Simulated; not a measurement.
# Hf4C4, PBEsol: a self-consistent calculation at fixed positions

Program: an electronic-structure code (development build), plane waves with its own PAW datasets. The cell is strained, with displaced atoms. It was generated, and needn't be a real material.

## Input

Lengths are in Å, energies in eV and positions fractional. Keys for the starting density, mixing and convergence are left out.

```yaml
crystal:
  lattice:
    - [-2.202077, 0.000418, 2.208585]
    - [2.207776, -4.426941, 2.213448]
    - [2.190178, 4.410179, 2.197522]
  atoms:
    - { symbol: Hf, position: [0.99122, 0.003113, 0.02042] }
    - { symbol: Hf, position: [0.98729, 0.49197, 0.482414] }
    - { symbol: Hf, position: [0.5049, 0.001113, 0.507337] }
    - { symbol: Hf, position: [0.540062, 0.492775, 0.991106] }
    - { symbol: C, position: [0.028704, 0.237153, 0.750867] }
    - { symbol: C, position: [0.006289, 0.751022, 0.247554] }
    - { symbol: C, position: [0.473918, 0.2611, 0.245906] }
    - { symbol: C, position: [0.490217, 0.756197, 0.767962] }
kpoints:
  mp_grid: { grid: [6, 4, 4], shift: [0.0, 0.0, 0.0] }
magnetization:
  spin_polarized: false
scf:
  occupations: { method: fermi_dirac, width: 0.1052 }
  lower_state_search: "off"
hamiltonian:
  pseudopotentials: { kind: paw }
  xc: pbesol
total_charge: 1
basis:
  ecutwfc: 420
```

## Result

- Free energy: -63407.9421 eV per cell, -7925.9928 eV per atom (its zero depends on the PAW datasets)
- Energy extrapolated to zero smearing: -63407.9009 eV per cell
- Valence electrons: 119
- k-points at the start of the run: 52
- Spin: not polarised

Electrons near each atom are the smooth valence density's integral over a sphere (radii in Å: Hf 1.40, C 1.06). The spheres may overlap, only waves up to 11 Å⁻¹ are summed, and the values aren't ionic charges.

| Atom | Electrons |
|---|---|
| Hf 1 | 24.78 |
| Hf 2 | 24.64 |
| Hf 3 | 24.66 |
| Hf 4 | 24.73 |
| C 5 | 4.05 |
| C 6 | 4.06 |
| C 7 | 4.14 |
| C 8 | 3.96 |

Long-wave Fourier components of the smooth valence density, as its integral over the cell times exp(-iG·r), in electrons:

| h k l | d, Å | Re | Im |
|---|---|---|---|
| 0 1 0 | 5.104 | 0.24 | -2.71 |
| 0 0 1 | 5.078 | 0.50 | -3.05 |
| 0 1 -1 | 4.418 | -0.16 | 0.14 |
| 1 0 0 | 3.119 | 0.49 | 6.30 |
| 0 1 1 | 3.114 | -0.28 | 0.10 |
| 0 2 -1 | 2.668 | -0.91 | 1.60 |
| 1 1 0 | 2.664 | -0.46 | -4.17 |
| 1 0 1 | 2.661 | 0.34 | -2.36 |
| 1 -1 0 | 2.659 | 0.07 | -3.65 |
| 0 1 -2 | 2.657 | 0.15 | 8.97 |
| 1 0 -1 | 2.655 | 0.16 | 8.51 |
| 0 2 0 | 2.552 | 53.9 | 2.29 |
| 1 -1 1 | 2.548 | 53.4 | -3.39 |
| 1 1 -1 | 2.548 | 53.2 | -1.15 |

This state isn't known to be the ground state.
